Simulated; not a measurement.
# F8Zn2Sr2, r2SCAN: a self-consistent calculation at fixed positions

Program: an electronic-structure code (development build), plane waves with its own PAW datasets. The cell is strained, with displaced atoms. It was generated, and needn't be a real material.

## Input

Lengths are in Å, energies in eV and positions fractional. Keys for the starting density, mixing and convergence are left out.

```yaml
crystal:
  lattice:
    - [-0.009662, 5.433675, -0.059655]
    - [5.406394, -0.009662, -0.007588]
    - [2.706484, 2.775828, -5.742219]
  atoms:
    - { symbol: F, position: [0.222488, 0.330438, 0.85051] }
    - { symbol: F, position: [0.06579, 0.191682, 0.337172] }
    - { symbol: F, position: [0.938267, 0.846227, 0.829999] }
    - { symbol: F, position: [0.602634, 0.480611, 0.32996] }
    - { symbol: F, position: [0.529353, 0.925185, 0.662466] }
    - { symbol: F, position: [0.681003, 0.066289, 0.158416] }
    - { symbol: F, position: [0.824126, 0.407734, 0.660169] }
    - { symbol: F, position: [0.14468, 0.768457, 0.168898] }
    - { symbol: Zn, position: [0.988243, 0.009472, 0.996075] }
    - { symbol: Zn, position: [0.745381, 0.251763, 0.496591] }
    - { symbol: Sr, position: [0.503076, 0.515413, 0.988741] }
    - { symbol: Sr, position: [0.251959, 0.756346, 0.493756] }
kpoints:
  mp_grid: { grid: [4, 4, 3], shift: [0.5, 0.5, 0.5] }
magnetization:
  spin_polarized: false
scf:
  occupations: { method: methfessel_paxton, width: 0.1152 }
  lower_state_search: "off"
hamiltonian:
  pseudopotentials: { kind: paw }
  xc: r2scan
basis:
  ecutwfc: 500
```

## Result

- Free energy: -20255.5673 eV per cell, -1687.9639 eV per atom (its zero depends on the PAW datasets)
- Energy extrapolated to zero smearing: -20255.5673 eV per cell
- Valence electrons: 100
- k-points at the start of the run: 24
- Spin: not polarised

Electrons near each atom are the smooth valence density's integral over a sphere (radii in Å: F 0.96, Zn 1.40, Sr 1.40). The spheres may overlap, only waves up to 11 Å⁻¹ are summed, and the values aren't ionic charges.

| Atom | Electrons |
|---|---|
| F 1 | 6.80 |
| F 2 | 6.82 |
| F 3 | 6.80 |
| F 4 | 6.80 |
| F 5 | 6.81 |
| F 6 | 6.85 |
| F 7 | 6.79 |
| F 8 | 6.77 |
| Zn 9 | 13.07 |
| Zn 10 | 13.18 |
| Sr 11 | 8.01 |
| Sr 12 | 7.99 |

Long-wave Fourier components of the smooth valence density, as the integral over the cell of the density times exp(-iG·r), in electrons:

| h k l | d, Å | Re | Im |
|---|---|---|---|
| 0 0 1 | 5.707 | 0.29 | -0.15 |
| 1 0 1 | 4.948 | 7.33 | -7.18 |
| 0 1 1 | 4.891 | 6.26 | 6.86 |
| 0 1 0 | 4.881 | 6.75 | -7.03 |
| 1 0 0 | 4.864 | 8.44 | 9.10 |
| 1 -1 0 | 3.839 | -0.60 | 2.16 |
| 1 1 1 | 3.825 | -0.24 | 0.75 |
| 1 -1 1 | 3.206 | 27.7 | 3.04 |
| 1 1 2 | 3.204 | 27.6 | 1.25 |
| 1 -1 -1 | 3.166 | 29.7 | 1.42 |
| 1 1 0 | 3.152 | 27.5 | -0.28 |
| 1 0 2 | 3.150 | 9.94 | 9.51 |
| 0 1 2 | 3.116 | 10.5 | -12.4 |
| 0 1 -1 | 3.107 | 9.98 | 8.81 |

This state isn't known to be the ground state.
